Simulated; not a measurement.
# Hg4, HSE06: a self-consistent calculation at fixed positions

Program: an electronic-structure code (development build), plane waves with its own PAW datasets. The cell is strained, with displaced atoms. It was generated, and needn't be a real material.

## Input

Lengths are in Å, energies in eV and positions fractional. Keys for the starting density, mixing and convergence are left out.

```yaml
crystal:
  lattice:
    - [5.12233, 0.964883, 2.209131]
    - [-1.702205, 0.992316, 2.184696]
    - [1.73382, -4.914251, 2.188026]
  atoms:
    - { symbol: Hg, position: [0.031745, 0.992011, 0.961197] }
    - { symbol: Hg, position: [0.931504, 0.625582, 0.445368] }
    - { symbol: Hg, position: [0.452149, 0.390513, 0.012553] }
    - { symbol: Hg, position: [0.552132, 0.962331, 0.519228] }
kpoints:
  mp_grid: { grid: [2, 4, 2], shift: [0, 0, 0] }
magnetization:
  spin_polarized: false
scf:
  occupations: { method: methfessel_paxton, width: 0.0336 }
hamiltonian:
  pseudopotentials: { kind: paw }
  xc: hse06
basis:
  ecutwfc: 420
```

## Result

The hybrid ran on the mesh above. Its free energy and density were then corrected to a 4×6×4 mesh, by adding the change that a PBE run showed between the two meshes.

- Free energy: -55264.7935 eV per cell, -13816.1984 eV per atom (its zero depends on the PAW datasets)
- Valence electrons: 80
- k-points at the start of the run: 12
- Spin: not polarised

Electrons near each atom are the smooth valence density's integral over a sphere (radii in Å: Hg 1.40). The spheres may overlap, only waves up to 11 Å⁻¹ are summed, and the values aren't ionic charges.

| Atom | Electrons |
|---|---|
| Hg 1 | 18.69 |
| Hg 2 | 18.82 |
| Hg 3 | 18.70 |
| Hg 4 | 18.83 |

Long-wave Fourier components of the smooth valence density, as its integral over the cell times exp(-iG·r), in electrons:

| h k l | d, Å | Re | Im |
|---|---|---|---|
| 1 0 0 | 5.386 | -0.22 | 4.15 |
| 0 0 1 | 5.370 | 0.58 | -0.90 |
| 1 0 1 | 4.410 | 3.31 | -20.7 |
| 1 0 -1 | 3.393 | -0.60 | -15.0 |
| 0 1 0 | 2.867 | 5.93 | 4.29 |
| 2 0 1 | 2.701 | 8.93 | 1.28 |
| 1 -1 1 | 2.696 | 30.3 | -1.02 |
| 1 0 2 | 2.695 | -4.94 | 17.9 |
| 2 0 0 | 2.693 | 36.1 | 3.69 |
| 0 1 -1 | 2.692 | -2.84 | -24.2 |
| 0 0 2 | 2.685 | 40.9 | 7.98 |
| 1 -1 0 | 2.682 | 8.01 | -11.6 |
| 1 1 0 | 2.402 | -3.97 | 11.3 |
| 0 1 1 | 2.392 | 0.48 | -8.26 |

This state isn't known to be the ground state.
